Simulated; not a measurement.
# Mn2InS4, a composed functional: a self-consistent calculation at fixed positions

Program: an electronic-structure code (development build), plane waves with its own PAW datasets. The cell is a crystal's, with a point defect. It was generated, and needn't be a real material.

## Input

Lengths are in Å, energies in eV and positions fractional. Keys for the starting density, mixing and convergence are left out.

```yaml
crystal:
  lattice:
    - [-0.000856, 5.477491, -0.006]
    - [5.468032, -0.000856, -0.00012]
    - [2.733709, 2.744358, -5.515331]
  atoms:
    - { symbol: Mn, position: [0.97763, 0.991504, 0.989944] }
    - { symbol: Mn, position: [0.763661, 0.245843, 0.49771] }
    - { symbol: In, position: [0.471985, 0.499002, 0.015877] }
    - { symbol: S, position: [0.366336, 0.347229, 0.729901] }
    - { symbol: S, position: [0.635582, 0.105673, 0.264651] }
    - { symbol: S, position: [0.858165, 0.919164, 0.741172] }
    - { symbol: S, position: [0.09538, 0.599224, 0.262] }
kpoints:
  mp_grid: { grid: [4, 4, 3], shift: [0.0, 0.0, 0.5] }
magnetization:
  spin_polarized: false
scf:
  occupations: { method: methfessel_paxton, width: 0.0558 }
  lower_state_search: "off"
hamiltonian:
  pseudopotentials: { kind: paw }
  xc:
    exchange: { pbe: { weight: 1.0, kappa: 1.037, mu: 0.2644 } }
    correlation: pbesol
total_charge: 2
basis:
  ecutwfc: 420
```

## Result

- Free energy: -17165.3982 eV per cell, -2452.1997 eV per atom (its zero depends on the PAW datasets)
- Energy extrapolated to zero smearing: -17165.3978 eV per cell
- Valence electrons: 65
- k-points at the start of the run: 26
- Spin: not polarised

Electrons near each atom are the smooth valence density's integral over a sphere (radii in Å: Mn 1.40, In 1.40, S 1.32). The spheres may overlap, only waves up to 11 Å⁻¹ are summed, and the values aren't ionic charges.

| Atom | Electrons |
|---|---|
| Mn 1 | 14.29 |
| Mn 2 | 14.65 |
| In 3 | 11.38 |
| S 4 | 5.11 |
| S 5 | 5.15 |
| S 6 | 5.36 |
| S 7 | 5.32 |

Long-wave Fourier components of the smooth valence density, as its integral over the cell times exp(-iG·r), in electrons:

| h k l | d, Å | Re | Im |
|---|---|---|---|
| 0 0 1 | 5.512 | 8.82 | -0.43 |
| 1 0 1 | 4.910 | 2.31 | -11.6 |
| 1 0 0 | 4.901 | 4.29 | 13.6 |
| 0 1 1 | 4.899 | 3.39 | 16.9 |
| 0 1 0 | 4.899 | 4.11 | -13.7 |
| 1 -1 0 | 3.870 | 8.51 | 5.39 |
| 1 1 1 | 3.869 | 8.60 | 4.26 |
| 1 -1 1 | 3.170 | 28.6 | 12.0 |
| 1 1 2 | 3.169 | 29.9 | -8.01 |
| 1 -1 -1 | 3.165 | 28.9 | -10.0 |
| 1 1 0 | 3.165 | 27.5 | 13.8 |
| 1 0 2 | 3.055 | 2.22 | 12.9 |
| 0 1 2 | 3.050 | 2.24 | -5.88 |
| 0 1 -1 | 3.050 | 1.96 | 8.67 |

This state isn't known to be the ground state.
